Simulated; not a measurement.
# YbS2RbN3I3, a composed functional: a self-consistent calculation at fixed positions

Program: an electronic-structure code (development build), plane waves with its own PAW datasets. The cell is a stack of two films. It was generated, and needn't be a real material.

## Input

Lengths are in Å, energies in eV and positions fractional. Keys for the starting density, mixing and convergence are left out.

```yaml
crystal:
  lattice:
    - [3.956437, 0.10405, -0.06855]
    - [1.888107, -3.569005, 0.017515]
    - [-0.309803, -0.270267, 17.936468]
  atoms:
    - { symbol: Yb, position: [0.686589, 0.626167, 0.140422] }
    - { symbol: S, position: [0.318041, 0.309339, 0.218995] }
    - { symbol: S, position: [0.997266, 0.970983, 0.064183] }
    - { symbol: Rb, position: [0.998854, 0.972799, 0.347681] }
    - { symbol: "N", position: [0.288475, 0.216652, 0.555697] }
    - { symbol: "N", position: [0.624016, 0.563002, 0.74207] }
    - { symbol: "N", position: [0.961441, 0.873163, 0.921341] }
    - { symbol: I, position: [0.621168, 0.550184, 0.46048] }
    - { symbol: I, position: [0.955584, 0.888751, 0.648676] }
    - { symbol: I, position: [0.301397, 0.202675, 0.828289] }
kpoints:
  mp_grid: { grid: [5, 5, 1], shift: [0.5, 0.0, 0.0] }
magnetization:
  spin_polarized: false
scf:
  occupations: { method: fermi_dirac }
  lower_state_search: "off"
hamiltonian:
  pseudopotentials: { kind: paw }
  xc: { exchange: { rpbe: 0.81, pbe: 0.19 }, correlation: pbesol }
basis:
  ecutwfc: 420
```

## Result

- Free energy: -42654.2062 eV per cell, -4265.4206 eV per atom (its zero depends on the PAW datasets)
- Energy extrapolated to zero smearing: -42654.0284 eV per cell
- Valence electrons: 111
- k-points at the start of the run: 13
- Spin: not polarised

Electrons near each atom are the smooth valence density's integral over a sphere (radii in Å: Yb 1.40, S 1.32, Rb 1.40, N 1.02, I 1.40). The spheres may overlap, only waves up to 11 Å⁻¹ are summed, and the values aren't ionic charges.

| Atom | Electrons |
|---|---|
| Yb 1 | 22.02 |
| S 2 | 5.38 |
| S 3 | 5.21 |
| Rb 4 | 7.58 |
| N 5 | 4.16 |
| N 6 | 4.22 |
| N 7 | 4.12 |
| I 8 | 15.11 |
| I 9 | 14.76 |
| I 10 | 14.72 |

Long-wave Fourier components of the smooth valence density, as its integral over the cell times exp(-iG·r), in electrons:

| h k l | d, Å | Re | Im |
|---|---|---|---|
| 0 0 1 | 17.923 | -2.22 | -0.47 |
| 0 0 2 | 8.962 | -6.21 | -14.7 |
| 0 0 3 | 5.974 | -25.5 | -14.9 |
| 0 0 4 | 4.481 | -25.4 | 9.37 |
| 0 1 0 | 3.616 | -4.58 | 11.5 |
| 0 0 5 | 3.585 | -3.50 | -4.57 |
| 0 1 1 | 3.564 | 11.4 | 16.4 |
| 1 0 0 | 3.543 | -0.97 | 13.6 |
| 0 1 -1 | 3.526 | -10.1 | -16.0 |
| 1 0 -1 | 3.505 | -17.3 | -8.42 |
| 1 0 1 | 3.447 | 16.0 | 6.92 |
| 1 1 0 | 3.396 | -1.05 | -12.9 |
| 0 1 2 | 3.387 | 16.0 | 10.8 |
| 1 1 -1 | 3.346 | 3.62 | -0.08 |

This state isn't known to be the ground state.
